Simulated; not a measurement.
# Pt10Zn5Cd5Si4Ni12, r2SCAN: a self-consistent calculation at fixed positions

Program: an electronic-structure code (development build), plane waves with its own PAW datasets. The cell is a stack of two films. It was generated, and needn't be a real material.

## Input

Lengths are in Å, energies in eV and positions fractional. Keys for the starting density, mixing and convergence are left out.

```yaml
crystal:
  lattice:
    - [6.192707, 0.152824, -0.021665]
    - [-0.086126, -3.4945, -0.011554]
    - [-0.081778, 0.077389, 22.96377]
  atoms:
    - { symbol: Pt, position: [0.360035, 0.918345, 0.031667] }
    - { symbol: Pt, position: [0.362192, 0.91717, 0.15606] }
    - { symbol: Pt, position: [0.36724, 0.90836, 0.285388] }
    - { symbol: Pt, position: [0.363723, 0.933859, 0.413253] }
    - { symbol: Pt, position: [0.358856, 0.915601, 0.538612] }
    - { symbol: Pt, position: [0.909251, 0.917953, 0.030282] }
    - { symbol: Pt, position: [0.895951, 0.939475, 0.156352] }
    - { symbol: Pt, position: [0.900631, 0.922674, 0.285545] }
    - { symbol: Pt, position: [0.90601, 0.922734, 0.412123] }
    - { symbol: Pt, position: [0.896971, 0.906001, 0.539378] }
    - { symbol: Zn, position: [0.123537, 0.418752, 0.094045] }
    - { symbol: Zn, position: [0.130568, 0.416931, 0.22325] }
    - { symbol: Zn, position: [0.131944, 0.411269, 0.351221] }
    - { symbol: Zn, position: [0.125664, 0.408376, 0.475486] }
    - { symbol: Zn, position: [0.131798, 0.410268, 0.602527] }
    - { symbol: Cd, position: [0.6312, 0.429071, 0.095159] }
    - { symbol: Cd, position: [0.621645, 0.414064, 0.220824] }
    - { symbol: Cd, position: [0.623076, 0.428933, 0.350597] }
    - { symbol: Cd, position: [0.636744, 0.419047, 0.473347] }
    - { symbol: Cd, position: [0.635866, 0.420415, 0.604042] }
    - { symbol: Si, position: [0.761611, 0.259475, 0.695484] }
    - { symbol: Si, position: [0.256496, 0.236671, 0.870721] }
    - { symbol: Si, position: [0.25144, 0.748276, 0.755931] }
    - { symbol: Si, position: [0.764125, 0.753772, 0.929077] }
    - { symbol: Ni, position: [0.51085, 0.247057, 0.782592] }
    - { symbol: Ni, position: [0.009486, 0.241748, 0.958909] }
    - { symbol: Ni, position: [0.761313, 0.761384, 0.754933] }
    - { symbol: Ni, position: [0.261385, 0.760844, 0.928751] }
    - { symbol: Ni, position: [0.007626, 0.256434, 0.784576] }
    - { symbol: Ni, position: [0.518498, 0.247885, 0.956842] }
    - { symbol: Ni, position: [0.513458, 0.75179, 0.669635] }
    - { symbol: Ni, position: [0.007022, 0.746567, 0.844721] }
    - { symbol: Ni, position: [0.270507, 0.266117, 0.695281] }
    - { symbol: Ni, position: [0.765073, 0.260849, 0.871441] }
    - { symbol: Ni, position: [0.011862, 0.768941, 0.668022] }
    - { symbol: Ni, position: [0.501112, 0.756909, 0.844379] }
kpoints:
  mp_grid: { grid: [3, 5, 1], shift: [0.5, 0.0, 0.0] }
magnetization:
  spin_polarized: false
scf:
  occupations: { method: fermi_dirac, width: 0.0752 }
  lower_state_search: "off"
hamiltonian:
  pseudopotentials: { kind: paw }
  xc: r2scan
basis:
  ecutwfc: 500
```

## Result

- Free energy: -256042.9483 eV per cell, -7112.3041 eV per atom (its zero depends on the PAW datasets)
- Energy extrapolated to zero smearing: -256042.7811 eV per cell
- Valence electrons: 572
- k-points at the start of the run: 8
- Spin: not polarised

Electrons near each atom are the smooth valence density's integral over a sphere (radii in Å: Pt 1.40, Zn 1.40, Cd 1.40, Si 1.40, Ni 1.38). The spheres may overlap, only waves up to 11 Å⁻¹ are summed, and the values aren't ionic charges.

| Atom | Electrons |
|---|---|
| Pt 1 | 17.09 |
| Pt 2 | 17.04 |
| Pt 3 | 17.03 |
| Pt 4 | 17.09 |
| Pt 5 | 17.01 |
| Pt 6 | 17.32 |
| Pt 7 | 17.03 |
| Pt 8 | 17.00 |
| Pt 9 | 17.09 |
| Pt 10 | 17.04 |
| Zn 11 | 11.48 |
| Zn 12 | 11.39 |
| Zn 13 | 11.44 |
| Zn 14 | 11.46 |
| Zn 15 | 11.66 |
| Cd 16 | 18.94 |
| Cd 17 | 18.96 |
| Cd 18 | 18.97 |
| Cd 19 | 18.98 |
| Cd 20 | 19.37 |
| Si 21 | 4.06 |
| Si 22 | 4.00 |
| Si 23 | 3.89 |
| Si 24 | 3.98 |
| Ni 25 | 18.15 |
| Ni 26 | 18.35 |
| Ni 27 | 18.21 |
| Ni 28 | 18.27 |
| Ni 29 | 18.26 |
| Ni 30 | 17.99 |
| Ni 31 | 18.34 |
| Ni 32 | 18.31 |
| Ni 33 | 18.21 |
| Ni 34 | 18.28 |
| Ni 35 | 18.01 |
| Ni 36 | 18.19 |

Long-wave Fourier components of the smooth valence density, as its integral over the cell times exp(-iG·r), in electrons:

| h k l | d, Å | Re | Im |
|---|---|---|---|
| 0 0 1 | 22.963 | 11.1 | 31.0 |
| 0 0 2 | 11.482 | -13.9 | 14.9 |
| 0 0 3 | 7.654 | -5.72 | -3.87 |
| 1 0 0 | 6.187 | -11.0 | 12.5 |
| 1 0 -1 | 5.985 | 8.41 | -8.29 |
| 1 0 1 | 5.963 | 3.71 | 1.07 |
| 0 0 4 | 5.741 | -6.39 | 5.01 |
| 1 0 -2 | 5.463 | 12.0 | -17.4 |
| 1 0 2 | 5.430 | -3.30 | -7.90 |
| 1 0 -3 | 4.829 | -11.5 | -26.1 |
| 1 0 3 | 4.795 | 7.91 | -27.9 |
| 0 0 5 | 4.593 | 1.25 | -5.04 |
| 1 0 -4 | 4.224 | -21.8 | -0.47 |
| 1 0 4 | 4.193 | 31.9 | -10.3 |

This state isn't known to be the ground state.
